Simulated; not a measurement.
# CAu, PBE: a self-consistent calculation at fixed positions

Program: an electronic-structure code (development build), plane waves with its own PAW datasets. The cell is a known structure type with other elements put in, then strained and with its atoms displaced. It was generated, and needn't be a real material.

## Input

Lengths are in Å, energies in eV and positions fractional. Keys for the starting density, mixing and convergence are left out.

```yaml
crystal:
  lattice:
    - [3.077809, 0.036836, 0.004535]
    - [0.036836, 2.965969, -0.066389]
    - [0.004535, -0.066389, 3.016654]
  atoms:
    - { symbol: C, position: [0.535398, 0.524589, 0.541603] }
    - { symbol: Au, position: [0.03295, 0.052459, 0.006248] }
kpoints:
  mp_grid: { grid: [6, 6, 6], shift: [0.0, 0.0, 0.0] }
magnetization:
  spin_polarized: false
scf:
  occupations: { method: fermi_dirac }
  lower_state_search: "off"
hamiltonian:
  pseudopotentials: { kind: paw }
  xc: pbe
basis:
  ecutwfc: 420
```

## Result

- Free energy: -13395.4513 eV per cell, -6697.7256 eV per atom (its zero depends on the PAW datasets)
- Energy extrapolated to zero smearing: -13395.4365 eV per cell
- Valence electrons: 23
- k-points at the start of the run: 112
- Spin: not polarised

Electrons near each atom are the smooth valence density's integral over a sphere (radii in Å: C 1.06, Au 1.40). The spheres may overlap, only waves up to 11 Å⁻¹ are summed, and the values aren't ionic charges.

| Atom | Electrons |
|---|---|
| C 1 | 3.16 |
| Au 2 | 17.71 |

Long-wave Fourier components of the smooth valence density, as its integral over the cell times exp(-iG·r), in electrons:

| h k l | d, Å | Re | Im |
|---|---|---|---|
| 1 0 0 | 3.077 | 9.46 | -1.95 |
| 0 0 1 | 3.014 | 9.57 | 0.11 |
| 0 1 0 | 2.963 | 8.78 | -3.40 |
| 0 1 -1 | 2.162 | 8.92 | -2.18 |
| 1 1 0 | 2.161 | 8.03 | -4.55 |
| 1 0 1 | 2.157 | 8.84 | -2.51 |
| 1 0 -1 | 2.149 | 9.05 | -1.29 |
| 1 -1 0 | 2.109 | 8.82 | 0.87 |
| 0 1 1 | 2.068 | 7.99 | -3.14 |
| 1 1 -1 | 1.782 | 4.26 | -2.62 |
| 1 -1 1 | 1.756 | 4.84 | 0.68 |
| 1 1 1 | 1.732 | 3.97 | -2.53 |
| 1 -1 -1 | 1.701 | 4.51 | 0.72 |
| 2 0 0 | 1.538 | 4.12 | -1.83 |

This state isn't known to be the ground state.
